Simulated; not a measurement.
# Ta4O10, a composed functional: a self-consistent calculation at fixed positions

Program: an electronic-structure code (development build), plane waves with its own PAW datasets. The cell is strained, with displaced atoms. It was generated, and needn't be a real material.

## Input

Lengths are in Å, energies in eV and positions fractional. Keys for the starting density, mixing and convergence are left out.

```yaml
crystal:
  lattice:
    - [6.30742524, 2.40478072, 0.01549242]
    - [6.29209947, -2.36441056, 0.0077038]
    - [1.33244086, -0.00429614, -5.27300646]
  atoms:
    - { symbol: Ta, position: [0.38381222, 0.88889153, 0.74094728] }
    - { symbol: Ta, position: [0.11248093, 0.61229762, 0.76592797] }
    - { symbol: Ta, position: [0.59837142, 0.12379168, 0.25376864] }
    - { symbol: Ta, position: [0.87899715, 0.39564297, 0.24091211] }
    - { symbol: O, position: [0.10630235, 0.88867198, 0.74898353] }
    - { symbol: O, position: [0.87251167, 0.12722114, 0.24004613] }
    - { symbol: O, position: [0.45096205, 0.32429542, 0.01152371] }
    - { symbol: O, position: [0.62833803, 0.59746335, 0.49037269] }
    - { symbol: O, position: [0.56702944, 0.66542838, 0.96854575] }
    - { symbol: O, position: [0.35479976, 0.42683365, 0.52457932] }
    - { symbol: O, position: [0.72228955, 0.87814865, 0.64636584] }
    - { symbol: O, position: [0.15486672, 0.25860642, 0.84635796] }
    - { symbol: O, position: [0.27718802, 0.11862251, 0.35992797] }
    - { symbol: O, position: [0.84828572, 0.75427116, 0.13484589] }
kpoints:
  mp_grid: { grid: [4, 4, 4], shift: [0.0, 0.0, 0.5] }
magnetization:
  spin_polarized: false
scf:
  occupations: { method: cold, width: 0.0378 }
  lower_state_search: "off"
hamiltonian:
  pseudopotentials: { kind: paw }
  xc: { exchange: b88, correlation: lyp }
basis:
  ecutwfc: 420
```

## Result

- Free energy: -45526.3257 eV per cell, -3251.8804 eV per atom (its zero depends on the PAW datasets)
- Energy extrapolated to zero smearing: -45526.3257 eV per cell
- Valence electrons: 112
- k-points at the start of the run: 32
- Spin: not polarised

Electrons near each atom are the smooth valence density's integral over a sphere (radii in Å: Ta 1.40, O 0.95). The spheres may overlap, only waves up to 11 Å⁻¹ are summed, and the values aren't ionic charges.

| Atom | Electrons |
|---|---|
| Ta 1 | 13.53 |
| Ta 2 | 12.89 |
| Ta 3 | 13.50 |
| Ta 4 | 12.35 |
| O 5 | 5.96 |
| O 6 | 5.93 |
| O 7 | 6.28 |
| O 8 | 6.00 |
| O 9 | 6.23 |
| O 10 | 6.06 |
| O 11 | 5.83 |
| O 12 | 5.89 |
| O 13 | 5.84 |
| O 14 | 5.89 |

Long-wave Fourier components of the smooth valence density, as its integral over the cell times exp(-iG·r), in electrons:

| h k l | d, Å | Re | Im |
|---|---|---|---|
| 1 1 0 | 6.111 | -10.3 | 0.46 |
| 0 0 1 | 5.275 | 0.85 | 1.80 |
| 1 1 1 | 4.582 | -0.49 | 1.22 |
| 1 0 0 | 4.453 | -5.38 | 0.24 |
| 0 1 0 | 4.432 | 0.67 | 0.10 |
| 1 1 -1 | 3.585 | -0.21 | 1.66 |
| 0 1 1 | 3.557 | -26.6 | -0.61 |
| 1 0 1 | 3.556 | 28.6 | 2.09 |
| 1 0 -1 | 3.268 | -20.5 | 0.93 |
| 0 1 -1 | 3.251 | 21.2 | -0.45 |
| 2 1 0 | 3.108 | 2.65 | 0.79 |
| 1 2 0 | 3.087 | 3.65 | -0.26 |
| 2 2 0 | 3.055 | -27.3 | 0.38 |
| 2 2 1 | 2.976 | -0.12 | -0.91 |

This state isn't known to be the ground state.
